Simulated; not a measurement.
# Ag2O2Pd, HSE06: a self-consistent calculation at fixed positions

Program: an electronic-structure code (development build), plane waves with its own PAW datasets. The cell is a crystal's, with a point defect. It was generated, and needn't be a real material.

## Input

Lengths are in Å, energies in eV and positions fractional. Keys for the starting density, mixing and convergence are left out.

```yaml
crystal:
  lattice:
    - [0.011754, 3.019499, -0.022368]
    - [4.580603, 0.017799, -0.010774]
    - [2.307883, 1.555448, -5.056283]
  atoms:
    - { symbol: Ag, position: [0.010884, 0.984966, 0.014271] }
    - { symbol: O, position: [0.364867, 0.858574, 0.279841] }
    - { symbol: O, position: [0.615238, 0.116272, 0.759416] }
    - { symbol: Pd, position: [0.359097, 0.373052, 0.264687] }
    - { symbol: Ag, position: [0.656119, 0.658289, 0.721612] }
kpoints:
  mp_grid: { grid: [4, 3, 2], shift: [0, 0, 0] }
magnetization:
  spin_polarized: false
scf:
  occupations: { method: fermi_dirac }
hamiltonian:
  pseudopotentials: { kind: paw }
  xc: hse06
basis:
  ecutwfc: 420
```

## Result

The hybrid ran on the mesh above. Its free energy and density were then corrected to a 6×4×4 mesh, by adding the change that a PBE run showed between the two meshes.

- Free energy: -23290.5406 eV per cell, -4658.1081 eV per atom (its zero depends on the PAW datasets)
- Valence electrons: 68
- k-points at the start of the run: 14
- Spin: not polarised

Electrons near each atom are the smooth valence density's integral over a sphere (radii in Å: Ag 1.40, O 0.95, Pd 1.40). The spheres may overlap, only waves up to 11 Å⁻¹ are summed, and the values aren't ionic charges.

| Atom | Electrons |
|---|---|
| Ag 1 | 18.68 |
| O 2 | 5.61 |
| O 3 | 5.65 |
| Pd 4 | 17.11 |
| Ag 5 | 17.99 |

Long-wave Fourier components of the smooth valence density, as its integral over the cell times exp(-iG·r), in electrons:

| h k l | d, Å | Re | Im |
|---|---|---|---|
| 0 0 1 | 5.039 | 11.1 | -0.59 |
| 0 1 1 | 4.177 | 1.67 | 0.26 |
| 0 1 0 | 4.163 | 3.77 | 4.47 |
| 1 0 1 | 2.904 | -10.6 | -2.24 |
| 1 0 0 | 2.881 | -7.90 | 0.31 |
| 0 1 2 | 2.715 | 23.4 | -0.69 |
| 0 1 -1 | 2.703 | 24.2 | -1.38 |
| 1 1 1 | 2.530 | 23.9 | -3.10 |
| 0 0 2 | 2.520 | -16.7 | -2.11 |
| 1 -1 0 | 2.512 | 23.8 | -0.61 |
| 0 2 1 | 2.290 | 35.6 | -1.82 |
| 1 1 2 | 2.275 | 10.3 | -0.56 |
| 1 0 2 | 2.262 | 29.6 | -3.50 |
| 1 -1 1 | 2.257 | 8.16 | -1.70 |

This state isn't known to be the ground state.
